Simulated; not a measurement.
# Mn4Tb2, r2SCAN +U: a self-consistent calculation at fixed positions

Program: an electronic-structure code (development build), plane waves with its own PAW datasets. The cell is strained, with displaced atoms. It was generated, and needn't be a real material.

## Input

Lengths are in Å, energies in eV and positions fractional. Keys for the starting density, mixing and convergence are left out.

```yaml
crystal:
  lattice:
    - [0.103055, 3.800177, 4.080248]
    - [4.030893, 0.006647, 4.176656]
    - [3.880314, 3.746007, 0.157225]
  atoms:
    - { symbol: Mn, position: [0.728487, 0.636871, 0.563287] }
    - { symbol: Mn, position: [0.110428, 0.617475, 0.703233] }
    - { symbol: Mn, position: [0.622927, 0.566914, 0.166391] }
    - { symbol: Mn, position: [0.663417, 0.126777, 0.60164] }
    - { symbol: Tb, position: [0.024274, 0.956403, 0.031506] }
    - { symbol: Tb, position: [0.229722, 0.291606, 0.243852] }
kpoints:
  mp_grid: { grid: [4, 4, 4], shift: [0.5, 0.5, 0.5] }
magnetization:
  spin_polarized: false
scf:
  occupations: { method: fermi_dirac }
hamiltonian:
  pseudopotentials: { kind: paw }
  xc: r2scan
  hubbard:
    projectors: all-electron-ortho-atomic
    sites:
      - { species: Mn, l: d, u_eff: 3.8 }
      - { species: Tb, l: f, u_eff: 5.72 }
basis:
  ecutwfc: 500
```

## Result

- Free energy: -35497.0555 eV per cell, -5916.1759 eV per atom (its zero depends on the PAW datasets)
- Energy extrapolated to zero smearing: -35496.9815 eV per cell
- Valence electrons: 98
- k-points at the start of the run: 32
- Spin: not polarised

Electrons near each atom are the smooth valence density's integral over a sphere (radii in Å: Mn 1.40, Tb 1.40). The spheres may overlap, only waves up to 11 Å⁻¹ are summed, and the values aren't ionic charges.

| Atom | Electrons |
|---|---|
| Mn 1 | 14.38 |
| Mn 2 | 14.39 |
| Mn 3 | 14.37 |
| Mn 4 | 14.33 |
| Tb 5 | 16.79 |
| Tb 6 | 16.82 |

Eigenvalues of the Hubbard occupation matrices (for one spin):

- Mn 1 3d: 0.10 0.13 0.85 0.91 0.91
- Mn 2 3d: 0.10 0.14 0.86 0.90 0.91
- Mn 3 3d: 0.10 0.14 0.87 0.88 0.91
- Mn 4 3d: 0.09 0.10 0.89 0.90 0.90
- Tb 5 4f: 0.01 0.01 0.01 1.00 1.00 1.00 1.00
- Tb 6 4f: 0.01 0.01 0.01 1.00 1.00 1.00 1.00

Long-wave Fourier components of the smooth valence density, as the integral over the cell of the density times exp(-iG·r), in electrons:

| h k l | d, Å | Re | Im |
|---|---|---|---|
| 1 1 1 | 4.601 | -1.59 | -4.07 |
| 0 1 0 | 4.593 | -9.96 | 3.97 |
| 1 0 0 | 4.455 | 8.90 | 7.23 |
| 0 0 1 | 4.371 | -4.11 | -4.00 |
| 1 1 0 | 4.043 | -2.22 | 6.98 |
| 0 1 1 | 3.898 | -4.03 | 5.67 |
| 1 0 1 | 3.769 | 2.72 | -7.71 |
| 1 2 1 | 2.900 | 20.6 | 5.19 |
| 2 1 1 | 2.780 | 25.2 | 6.72 |
| 0 1 -1 | 2.735 | 19.0 | -1.81 |
| 1 -1 0 | 2.728 | 17.5 | -7.35 |
| 1 0 -1 | 2.721 | 17.5 | -18.7 |
| 1 1 2 | 2.692 | 17.4 | -9.32 |
| 2 2 1 | 2.466 | 4.95 | -31.0 |

This state isn't known to be the ground state. Spin polarisation was switched off, and a magnetic state may lie much lower.
